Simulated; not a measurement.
# Cl24Ir8O, a composed functional: a self-consistent calculation at fixed positions

Program: an electronic-structure code (development build), plane waves with its own PAW datasets. The cell is a crystal's, with a point defect. It was generated, and needn't be a real material.

## Input

Lengths are in Å, energies in eV and positions fractional. Keys for the starting density, mixing and convergence are left out.

```yaml
crystal:
  lattice:
    - [-6.985901, -0.031438, 0.083726]
    - [3.367543, 0.032501, 10.420929]
    - [0.044376, 9.751323, 0.015815]
  atoms:
    - { symbol: Cl, position: [0.407561, 0.070448, 0.858695] }
    - { symbol: Cl, position: [0.906945, 0.070012, 0.36162] }
    - { symbol: Cl, position: [0.397116, 0.067207, 0.391761] }
    - { symbol: Cl, position: [0.918872, 0.079839, 0.88041] }
    - { symbol: Cl, position: [0.090344, 0.423936, 0.882081] }
    - { symbol: Cl, position: [0.600323, 0.42077, 0.404282] }
    - { symbol: Cl, position: [0.08854, 0.435654, 0.36612] }
    - { symbol: Cl, position: [0.585142, 0.42466, 0.871058] }
    - { symbol: Cl, position: [0.081584, 0.922253, 0.636285] }
    - { symbol: Cl, position: [0.57549, 0.924816, 0.125138] }
    - { symbol: Cl, position: [0.087773, 0.925107, 0.106133] }
    - { symbol: Cl, position: [0.586732, 0.921518, 0.616966] }
    - { symbol: Cl, position: [0.388448, 0.571807, 0.616824] }
    - { symbol: Cl, position: [0.907222, 0.579147, 0.103867] }
    - { symbol: Cl, position: [0.401596, 0.581268, 0.132043] }
    - { symbol: Cl, position: [0.922922, 0.575478, 0.627334] }
    - { symbol: Ir, position: [0.424247, 0.086285, 0.62924] }
    - { symbol: Ir, position: [0.906701, 0.081695, 0.133283] }
    - { symbol: Ir, position: [0.072638, 0.416279, 0.126445] }
    - { symbol: Ir, position: [0.58621, 0.412707, 0.611755] }
    - { symbol: Ir, position: [0.091635, 0.916095, 0.874355] }
    - { symbol: Ir, position: [0.583687, 0.913629, 0.377827] }
    - { symbol: Ir, position: [0.418716, 0.580707, 0.37385] }
    - { symbol: Ir, position: [0.931913, 0.583956, 0.870495] }
    - { symbol: Cl, position: [0.221244, 0.249015, 0.137571] }
    - { symbol: Cl, position: [0.712096, 0.246518, 0.630592] }
    - { symbol: Cl, position: [0.286519, 0.237027, 0.641998] }
    - { symbol: Cl, position: [0.782193, 0.255571, 0.11936] }
    - { symbol: Cl, position: [0.292277, 0.761376, 0.364603] }
    - { symbol: Cl, position: [0.774168, 0.749153, 0.885042] }
    - { symbol: Cl, position: [0.214007, 0.751176, 0.865455] }
    - { symbol: Cl, position: [0.715389, 0.744942, 0.381361] }
    - { symbol: O, position: [0.103729, 0.934403, 0.394298] }
kpoints:
  mp_grid: { grid: [3, 2, 2], shift: [0.0, 0.5, 0.5] }
magnetization:
  spin_polarized: false
scf:
  occupations: { method: fermi_dirac }
  lower_state_search: "off"
hamiltonian:
  pseudopotentials: { kind: paw }
  xc: { exchange: { pbe: 0.77, rpbe: 0.23 }, correlation: pbesol }
basis:
  ecutwfc: 420
```

## Result

- Free energy: -122202.4300 eV per cell, -3703.1039 eV per atom (its zero depends on the PAW datasets)
- Energy extrapolated to zero smearing: -122202.3127 eV per cell
- Valence electrons: 310
- k-points at the start of the run: 6
- Spin: not polarised

Electrons near each atom are the smooth valence density's integral over a sphere (radii in Å: Cl 1.28, Ir 1.40, O 0.95). The spheres may overlap, only waves up to 11 Å⁻¹ are summed, and the values aren't ionic charges.

| Atom | Electrons |
|---|---|
| Cl 1 | 6.37 |
| Cl 2 | 6.33 |
| Cl 3 | 6.25 |
| Cl 4 | 6.23 |
| Cl 5 | 6.29 |
| Cl 6 | 6.61 |
| Cl 7 | 6.29 |
| Cl 8 | 6.19 |
| Cl 9 | 6.26 |
| Cl 10 | 6.20 |
| Cl 11 | 6.33 |
| Cl 12 | 6.29 |
| Cl 13 | 6.23 |
| Cl 14 | 6.31 |
| Cl 15 | 6.25 |
| Cl 16 | 6.23 |
| Ir 17 | 16.38 |
| Ir 18 | 16.05 |
| Ir 19 | 16.08 |
| Ir 20 | 16.30 |
| Ir 21 | 16.25 |
| Ir 22 | 16.15 |
| Ir 23 | 16.05 |
| Ir 24 | 16.13 |
| Cl 25 | 6.26 |
| Cl 26 | 6.43 |
| Cl 27 | 6.44 |
| Cl 28 | 6.37 |
| Cl 29 | 6.35 |
| Cl 30 | 6.25 |
| Cl 31 | 6.45 |
| Cl 32 | 6.34 |
| O 33 | 5.33 |

Long-wave Fourier components of the smooth valence density, as its integral over the cell times exp(-iG·r), in electrons:

| h k l | d, Å | Re | Im |
|---|---|---|---|
| 0 1 0 | 10.460 | 6.13 | 3.27 |
| 0 0 1 | 9.751 | -5.70 | -2.20 |
| 0 1 1 | 7.145 | -1.26 | -2.96 |
| 0 1 -1 | 7.121 | -5.63 | 1.14 |
| 1 0 0 | 6.673 | 4.71 | -4.50 |
| 1 -1 0 | 6.577 | -2.71 | -6.04 |
| 1 0 -1 | 5.527 | 74.5 | 3.51 |
| 1 0 1 | 5.487 | 76.2 | -1.60 |
| 1 -1 -1 | 5.478 | -79.6 | 8.48 |
| 1 -1 1 | 5.429 | 72.0 | 1.01 |
| 0 2 0 | 5.230 | 66.1 | 4.82 |
| 1 1 0 | 4.995 | 5.12 | -0.67 |
| 1 -2 0 | 4.877 | 4.76 | -5.76 |
| 0 0 2 | 4.875 | 1.75 | 5.19 |

This state isn't known to be the ground state.
